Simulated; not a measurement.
# Te4Ti5, PBE: a self-consistent calculation at fixed positions

Program: an electronic-structure code (development build), plane waves with its own PAW datasets. The cell is a slab in vacuum. It was generated, and needn't be a real material.

## Input

Lengths are in Å, energies in eV and positions fractional. Keys for the starting density, mixing and convergence are left out.

```yaml
crystal:
  lattice:
    - [3.716924, 0.0, 0.0]
    - [1.694168, 7.167995, 0.0]
    - [0.0, 0.0, 14.779814]
  atoms:
    - { symbol: Te, position: [0.739105, 0.790836, 0.41663] }
    - { symbol: Te, position: [0.927566, 0.681786, 0.135884] }
    - { symbol: Te, position: [0.66249, 0.191497, 0.082608] }
    - { symbol: Te, position: [0.562531, 0.418897, 0.366431] }
    - { symbol: Ti, position: [0.710751, 0.983957, 0.243037] }
    - { symbol: Ti, position: [0.279938, 0.911026, 0.108861] }
    - { symbol: Ti, position: [0.038494, 0.360232, 0.215923] }
    - { symbol: Ti, position: [0.207, 0.092092, 0.405656] }
    - { symbol: Ti, position: [0.428414, 0.694772, 0.264781] }
kpoints:
  mp_grid: { grid: [5, 3, 1], shift: [0.5, 0.5, 0.0] }
magnetization:
  spin_polarized: false
scf:
  occupations: { method: fermi_dirac }
  lower_state_search: "off"
hamiltonian:
  pseudopotentials: { kind: paw }
  xc: pbe
basis:
  ecutwfc: 420
```

## Result

- Free energy: -40419.8776 eV per cell, -4491.0975 eV per atom (its zero depends on the PAW datasets)
- Energy extrapolated to zero smearing: -40419.7422 eV per cell
- Valence electrons: 124
- k-points at the start of the run: 8
- Spin: not polarised

Electrons near each atom are the smooth valence density's integral over a sphere (radii in Å: Te 1.40, Ti 1.40). The spheres may overlap, only waves up to 11 Å⁻¹ are summed, and the values aren't ionic charges.

| Atom | Electrons |
|---|---|
| Te 1 | 14.24 |
| Te 2 | 14.58 |
| Te 3 | 14.24 |
| Te 4 | 14.25 |
| Ti 5 | 11.00 |
| Ti 6 | 11.24 |
| Ti 7 | 10.80 |
| Ti 8 | 10.65 |
| Ti 9 | 11.28 |

Long-wave Fourier components of the smooth valence density, as its integral over the cell times exp(-iG·r), in electrons:

| h k l | d, Å | Re | Im |
|---|---|---|---|
| 0 0 1 | 14.780 | 1.16 | -87.6 |
| 0 0 2 | 7.390 | -14.3 | -3.93 |
| 0 1 0 | 7.168 | 8.68 | 9.35 |
| 0 1 1 | 6.449 | 12.8 | -5.60 |
| 0 1 -1 | 6.449 | -3.56 | -1.97 |
| 0 1 2 | 5.145 | 11.9 | -11.6 |
| 0 1 -2 | 5.145 | 7.76 | 1.49 |
| 0 0 3 | 4.927 | -7.07 | -31.3 |
| 0 1 3 | 4.060 | -5.96 | -22.0 |
| 0 1 -3 | 4.060 | -3.53 | 0.36 |
| 0 0 4 | 3.695 | -24.4 | 7.89 |
| 1 0 0 | 3.617 | -7.61 | 15.4 |
| 0 2 0 | 3.584 | -11.4 | 3.61 |
| 1 1 0 | 3.577 | -4.71 | 0.22 |

This state isn't known to be the ground state.
